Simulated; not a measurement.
# LaTiO3, revPBE with spin-orbit coupling: a self-consistent calculation at fixed positions

Program: an electronic-structure code (development build), plane waves with its own PAW datasets. The cell is a known structure type with other elements put in, at an estimated volume. It was generated, and needn't be a real material.

## Input

Lengths are in Å, energies in eV and positions fractional. Keys for the starting density, mixing and convergence are left out.

```yaml
crystal:
  lattice:
    - [3.8955669, 0.0, 0.0]
    - [0.0, 3.8955669, 0.0]
    - [0.0, 0.0, 3.8955669]
  atoms:
    - { symbol: La, position: [0.5, 0.5, 0.5] }
    - { symbol: Ti, position: [0.0, 0.0, 0.0], spin: 1, spin_axis: [0.0, 0.0, 1.0] }
    - { symbol: O, position: [0.5, 0.0, 0.0] }
    - { symbol: O, position: [0.0, 0.5, 0.0] }
    - { symbol: O, position: [0.0, 0.0, 0.5] }
kpoints:
  mp_grid: { grid: [5, 5, 5], shift: [0.0, 0.0, 0.0] }
magnetization:
  noncollinear: true
  spin_orbit: true
scf:
  occupations: { method: fermi_dirac, width: 0.0321 }
hamiltonian:
  pseudopotentials: { kind: paw_fr }
  xc: revpbe
basis:
  ecutwfc: 420
```

## Result

- Free energy: -10479.2481 eV per cell, -2095.8496 eV per atom (its zero depends on the PAW datasets)
- Energy extrapolated to zero smearing: -10479.2458 eV per cell
- Valence electrons: 41
- k-points at the start of the run: 18
- Spin: spinor wavefunctions
- Total spin moment of the cell: about (0.0, 0.0, 0.7) μB

Electrons near each atom are the smooth valence density's integral over a sphere (radii in Å: La 1.40, Ti 1.40, O 0.95). The spheres may overlap, only waves up to 11 Å⁻¹ are summed, and the values aren't ionic charges. The spin moments are the program's own, under a smooth weight round each atom that overlaps its neighbours', so an atom can show some of a neighbour's spin and they needn't add up to the total.

| Atom | Electrons | Spin moment (x, y, z), μB |
|---|---|---|
| La 1 | 8.18 | 0.00, 0.00, 0.09 |
| Ti 2 | 12.31 | 0.00, 0.00, 0.41 |
| O 3 | 5.77 | 0.00, 0.00, 0.06 |
| O 4 | 5.77 | 0.00, 0.00, 0.06 |
| O 5 | 5.77 | 0.00, 0.00, 0.06 |

Long-wave Fourier components of the smooth valence density, as the integral over the cell of the density times exp(-iG·r), in electrons:

| h k l | d, Å | Re | Im |
|---|---|---|---|
| 0 0 1 | 3.896 | 8.00 | 0.00 |
| 0 1 0 | 3.896 | 8.00 | 0.00 |
| 1 0 0 | 3.896 | 8.00 | 0.00 |
| 0 1 1 | 2.755 | 5.99 | 0.00 |
| 0 1 -1 | 2.755 | 5.99 | 0.00 |
| 1 0 1 | 2.755 | 5.99 | 0.00 |
| 1 0 -1 | 2.755 | 5.99 | 0.00 |
| 1 1 0 | 2.755 | 5.99 | 0.00 |
| 1 -1 0 | 2.755 | 5.99 | 0.00 |
| 1 1 1 | 2.249 | -7.20 | 0.00 |
| 1 1 -1 | 2.249 | -7.20 | 0.00 |
| 1 -1 1 | 2.249 | -7.20 | 0.00 |
| 1 -1 -1 | 2.249 | -7.20 | 0.00 |
| 0 0 2 | 1.948 | 14.7 | 0.00 |

This state isn't known to be the ground state.
